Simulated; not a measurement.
# Ge2Hf2O8AgHg2Ti, PBE: a self-consistent calculation at fixed positions

Program: an electronic-structure code (development build), plane waves with its own PAW datasets. The cell is a stack of two films. It was generated, and needn't be a real material.

## Input

Lengths are in Å, energies in eV and positions fractional. Keys for the starting density, mixing and convergence are left out.

```yaml
crystal:
  lattice:
    - [4.641302, 0.120712, 0.118631]
    - [-0.12193, -4.450086, 0.060833]
    - [0.273362, -0.138778, 10.141157]
  atoms:
    - { symbol: Ge, position: [0.367716, 0.190997, 0.155233] }
    - { symbol: Ge, position: [0.866629, 0.193041, 0.456604] }
    - { symbol: Hf, position: [0.832143, 0.681957, 0.157968] }
    - { symbol: Hf, position: [0.372921, 0.677458, 0.441038] }
    - { symbol: O, position: [0.633045, 0.381725, 0.056499] }
    - { symbol: O, position: [0.649956, 0.471535, 0.346255] }
    - { symbol: O, position: [0.040792, 0.058792, 0.058104] }
    - { symbol: O, position: [0.040313, 0.944117, 0.348614] }
    - { symbol: O, position: [0.586355, 0.042009, 0.557189] }
    - { symbol: O, position: [0.542394, 0.91958, 0.250664] }
    - { symbol: O, position: [0.125004, 0.412829, 0.557648] }
    - { symbol: O, position: [0.177279, 0.476148, 0.25124] }
    - { symbol: Ag, position: [0.565656, 0.660274, 0.907421] }
    - { symbol: Hg, position: [0.04625, 0.133952, 0.905195] }
    - { symbol: Hg, position: [0.063904, 0.694303, 0.719149] }
    - { symbol: Ti, position: [0.546598, 0.137525, 0.747949] }
kpoints:
  mp_grid: { grid: [4, 4, 2], shift: [0.0, 0.5, 0.0] }
magnetization:
  spin_polarized: false
scf:
  occupations: { method: fermi_dirac }
  lower_state_search: "off"
hamiltonian:
  pseudopotentials: { kind: paw }
  xc: pbe
basis:
  ecutwfc: 420
```

## Result

- Free energy: -82283.6088 eV per cell, -5142.7255 eV per atom (its zero depends on the PAW datasets)
- Energy extrapolated to zero smearing: -82283.5082 eV per cell
- Valence electrons: 199
- k-points at the start of the run: 16
- Spin: not polarised

Electrons near each atom are the smooth valence density's integral over a sphere (radii in Å: Ge 1.40, Hf 1.40, O 0.95, Ag 1.40, Hg 1.40, Ti 1.40). The spheres may overlap, only waves up to 11 Å⁻¹ are summed, and the values aren't ionic charges.

| Atom | Electrons |
|---|---|
| Ge 1 | 14.50 |
| Ge 2 | 14.43 |
| Hf 3 | 24.53 |
| Hf 4 | 24.57 |
| O 5 | 5.95 |
| O 6 | 5.86 |
| O 7 | 6.30 |
| O 8 | 5.75 |
| O 9 | 5.83 |
| O 10 | 5.86 |
| O 11 | 5.81 |
| O 12 | 5.75 |
| Ag 13 | 18.38 |
| Hg 14 | 19.97 |
| Hg 15 | 18.76 |
| Ti 16 | 10.89 |

Long-wave Fourier components of the smooth valence density, as its integral over the cell times exp(-iG·r), in electrons:

| h k l | d, Å | Re | Im |
|---|---|---|---|
| 0 0 1 | 10.128 | 5.50 | -14.8 |
| 0 0 2 | 5.064 | 1.85 | 9.98 |
| 1 0 0 | 4.631 | 2.42 | 2.58 |
| 0 1 0 | 4.444 | -6.20 | 19.3 |
| 1 0 1 | 4.300 | 14.4 | 22.7 |
| 1 0 -1 | 4.129 | -1.56 | 8.08 |
| 0 1 1 | 4.114 | 10.3 | 2.63 |
| 0 1 -1 | 4.026 | 0.58 | -14.3 |
| 1 0 2 | 3.513 | 1.29 | -10.8 |
| 0 1 2 | 3.390 | -2.24 | -10.5 |
| 0 0 3 | 3.376 | -31.7 | -14.8 |
| 1 0 -2 | 3.330 | -14.8 | 9.35 |
| 1 -1 0 | 3.297 | 11.4 | 5.55 |
| 0 1 -2 | 3.292 | 2.72 | -14.4 |

This state isn't known to be the ground state.
